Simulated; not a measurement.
# La6B6C2, PBE: a self-consistent calculation at fixed positions

Program: an electronic-structure code (development build), plane waves with its own PAW datasets. The cell is a known structure type with other elements put in, at an estimated volume. It was generated, and needn't be a real material.

## Input

Lengths are in Å, energies in eV and positions fractional. Keys for the starting density, mixing and convergence are left out.

```yaml
crystal:
  lattice:
    - [3.844172, 0.0, 0.0]
    - [1.922086, -16.902957, 0.0]
    - [0.0, 0.0, -3.683797]
  atoms:
    - { symbol: La, position: [0.21243, 0.57514, 0.75] }
    - { symbol: La, position: [0.78757, 0.42486, 0.25] }
    - { symbol: B, position: [0.9844, 0.0312, 0.75] }
    - { symbol: B, position: [0.0156, 0.9688, 0.25] }
    - { symbol: La, position: [0.63817, 0.72366, 0.25] }
    - { symbol: La, position: [0.36183, 0.27634, 0.75] }
    - { symbol: La, position: [0.5469, 0.9062, 0.75] }
    - { symbol: La, position: [0.4531, 0.0938, 0.25] }
    - { symbol: B, position: [0.9209, 0.1582, 0.75] }
    - { symbol: B, position: [0.0791, 0.8418, 0.25] }
    - { symbol: B, position: [0.1129, 0.7742, 0.75] }
    - { symbol: B, position: [0.8871, 0.2258, 0.25] }
    - { symbol: C, position: [0.7122, 0.5756, 0.25] }
    - { symbol: C, position: [0.2878, 0.4244, 0.75] }
kpoints:
  mp_grid: { grid: [5, 1, 5], shift: [0.5, 0.5, 0.0] }
magnetization:
  spin_polarized: false
scf:
  occupations: { method: fermi_dirac }
  lower_state_search: "off"
hamiltonian:
  pseudopotentials: { kind: paw }
  xc: pbe
basis:
  ecutwfc: 420
```

## Result

- Free energy: -38936.1795 eV per cell, -2781.1557 eV per atom (its zero depends on the PAW datasets)
- Energy extrapolated to zero smearing: -38936.0028 eV per cell
- Valence electrons: 92
- k-points at the start of the run: 9
- Spin: not polarised

Electrons near each atom are the smooth valence density's integral over a sphere (radii in Å: La 1.40, B 1.15, C 1.06). The spheres may overlap, only waves up to 11 Å⁻¹ are summed, and the values aren't ionic charges.

| Atom | Electrons |
|---|---|
| La 1 | 8.37 |
| La 2 | 8.37 |
| B 3 | 2.59 |
| B 4 | 2.59 |
| La 5 | 8.41 |
| La 6 | 8.41 |
| La 7 | 8.36 |
| La 8 | 8.36 |
| B 9 | 2.59 |
| B 10 | 2.59 |
| B 11 | 2.57 |
| B 12 | 2.57 |
| C 13 | 3.62 |
| C 14 | 3.62 |

Long-wave Fourier components of the smooth valence density, as its integral over the cell times exp(-iG·r), in electrons:

| h k l | d, Å | Re | Im |
|---|---|---|---|
| 0 1 0 | 16.903 | -1.93 | 0.00 |
| 0 2 0 | 8.451 | 2.49 | 0.00 |
| 0 3 0 | 5.634 | -2.05 | 0.00 |
| 0 4 0 | 4.226 | -1.28 | 0.00 |
| 1 0 0 | 3.820 | -7.31 | 0.00 |
| 1 1 0 | 3.820 | -7.31 | 0.00 |
| 1 2 0 | 3.638 | 1.02 | 0.00 |
| 1 -1 0 | 3.638 | 1.02 | 0.00 |
| 0 1 1 | 3.599 | 2.45 | 0.00 |
| 0 1 -1 | 3.599 | -2.45 | 0.00 |
| 0 5 0 | 3.381 | -0.72 | 0.00 |
| 0 2 1 | 3.377 | -5.41 | 0.00 |
| 0 2 -1 | 3.377 | 5.41 | 0.00 |
| 1 3 0 | 3.342 | 3.60 | 0.00 |

This state isn't known to be the ground state.
